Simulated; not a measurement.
# GeRbI3, PBE: a self-consistent calculation at fixed positions

Program: an electronic-structure code (development build), plane waves with its own PAW datasets. The cell matches entry 1535399 of the Crystallography Open Database, at 0.971 times its volume per atom.

## Input

Lengths are in Å, energies in eV and positions fractional. Keys for the starting density, mixing and convergence are left out.

```yaml
crystal:
  lattice:
    - [5.934395, 0.0, 0.0]
    - [0.0, 5.934395, 0.0]
    - [0.0, 0.0, 5.934395]
  atoms:
    - { symbol: Ge, position: [0.0, 0.0, 0.0] }
    - { symbol: Rb, position: [0.5, 0.5, 0.5] }
    - { symbol: I, position: [0.5, 0.0, 0.0] }
    - { symbol: I, position: [0.0, 0.5, 0.0] }
    - { symbol: I, position: [0.0, 0.0, 0.5] }
kpoints:
  mp_grid: { grid: [3, 3, 3], shift: [0.0, 0.0, 0.0] }
magnetization:
  spin_polarized: false
scf:
  occupations: { method: fermi_dirac, width: 0.0398 }
  lower_state_search: "off"
hamiltonian:
  pseudopotentials: { kind: paw }
  xc: pbe
basis:
  ecutwfc: 420
```

## Result

- Free energy: -30105.2087 eV per cell, -6021.0417 eV per atom (its zero depends on the PAW datasets)
- Energy extrapolated to zero smearing: -30105.2087 eV per cell
- Valence electrons: 74
- k-points at the start of the run: 4
- Spin: not polarised

Electrons near each atom are the smooth valence density's integral over a sphere (radii in Å: Ge 1.40, Rb 1.40, I 1.40). The spheres may overlap, only waves up to 11 Å⁻¹ are summed, and the values aren't ionic charges.

| Atom | Electrons |
|---|---|
| Ge 1 | 12.49 |
| Rb 2 | 7.38 |
| I 3 | 15.06 |
| I 4 | 15.06 |
| I 5 | 15.06 |

Long-wave Fourier components of the smooth valence density, as the integral over the cell of the density times exp(-iG·r), in electrons:

| h k l | d, Å | Re | Im |
|---|---|---|---|
| 0 0 1 | 5.934 | 20.0 | 0.00 |
| 0 1 0 | 5.934 | 20.0 | 0.00 |
| 1 0 0 | 5.934 | 20.0 | 0.00 |
| 0 1 1 | 4.196 | 4.03 | 0.00 |
| 0 1 -1 | 4.196 | 4.03 | 0.00 |
| 1 0 1 | 4.196 | 4.03 | 0.00 |
| 1 0 -1 | 4.196 | 4.03 | 0.00 |
| 1 1 0 | 4.196 | 4.03 | 0.00 |
| 1 -1 0 | 4.196 | 4.03 | 0.00 |
| 1 1 1 | 3.426 | -28.3 | 0.00 |
| 1 1 -1 | 3.426 | -28.3 | 0.00 |
| 1 -1 1 | 3.426 | -28.3 | 0.00 |
| 1 -1 -1 | 3.426 | -28.3 | 0.00 |
| 0 0 2 | 2.967 | 43.6 | 0.00 |

This state isn't known to be the ground state.
